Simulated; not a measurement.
# Mn2Se4Cs4, RPBE: a self-consistent calculation at fixed positions

Program: an electronic-structure code (development build), plane waves with its own PAW datasets. The cell is a known structure type with other elements put in, at an estimated volume. It was generated, and needn't be a real material.

## Input

Lengths are in Å, energies in eV and positions fractional. Keys for the starting density, mixing and convergence are left out.

```yaml
crystal:
  lattice:
    - [0.0, 0.0, 6.479677]
    - [7.666709, 0.0, 0.0]
    - [3.833354, 6.961056, -3.239839]
  atoms:
    - { symbol: Mn, position: [0.25, 0.0, 0.0] }
    - { symbol: Mn, position: [0.75, 0.0, 0.0] }
    - { symbol: Se, position: [0.9047, 0.2732, 0.8094] }
    - { symbol: Se, position: [0.0953, 0.7268, 0.1906] }
    - { symbol: Se, position: [0.5953, 0.0826, 0.1906] }
    - { symbol: Se, position: [0.4047, 0.9174, 0.8094] }
    - { symbol: Cs, position: [0.1504, 0.1924, 0.3008] }
    - { symbol: Cs, position: [0.8496, 0.8076, 0.6992] }
    - { symbol: Cs, position: [0.3496, 0.4932, 0.6992] }
    - { symbol: Cs, position: [0.6504, 0.5068, 0.3008] }
kpoints:
  mp_grid: { grid: [3, 3, 3], shift: [0.0, 0.0, 0.5] }
magnetization:
  spin_polarized: false
scf:
  occupations: { method: fermi_dirac }
  lower_state_search: "off"
hamiltonian:
  pseudopotentials: { kind: paw }
  xc: rpbe
basis:
  ecutwfc: 420
```

## Result

- Free energy: -52434.3917 eV per cell, -5243.4392 eV per atom (its zero depends on the PAW datasets)
- Energy extrapolated to zero smearing: -52434.1733 eV per cell
- Valence electrons: 130
- k-points at the start of the run: 8
- Spin: not polarised

Electrons near each atom are the smooth valence density's integral over a sphere (radii in Å: Mn 1.40, Se 1.40, Cs 1.40). The spheres may overlap, only waves up to 11 Å⁻¹ are summed, and the values aren't ionic charges.

| Atom | Electrons |
|---|---|
| Mn 1 | 14.34 |
| Mn 2 | 14.34 |
| Se 3 | 15.07 |
| Se 4 | 15.07 |
| Se 5 | 15.07 |
| Se 6 | 15.07 |
| Cs 7 | 6.72 |
| Cs 8 | 6.72 |
| Cs 9 | 6.72 |
| Cs 10 | 6.72 |

Long-wave Fourier components of the smooth valence density, as its integral over the cell times exp(-iG·r), in electrons:

| h k l | d, Å | Re | Im |
|---|---|---|---|
| 0 0 1 | 6.961 | 40.7 | 0.00 |
| 0 1 0 | 6.716 | 40.1 | 0.00 |
| 0 1 1 | 6.716 | 40.1 | 0.00 |
| 1 1 1 | 4.034 | 28.1 | 0.00 |
| 1 -1 0 | 4.034 | -28.1 | 0.00 |
| 1 -1 -2 | 4.034 | 28.1 | 0.00 |
| 1 1 -1 | 4.034 | -28.1 | 0.00 |
| 0 1 2 | 3.970 | 28.4 | 0.00 |
| 0 1 -1 | 3.970 | 28.4 | 0.00 |
| 0 2 1 | 3.833 | -14.6 | 0.00 |
| 0 0 2 | 3.481 | -25.3 | 0.00 |
| 0 2 0 | 3.358 | 13.1 | 0.00 |
| 0 2 2 | 3.358 | 13.1 | 0.00 |
| 2 0 -1 | 3.240 | 38.0 | 0.00 |

This state isn't known to be the ground state.
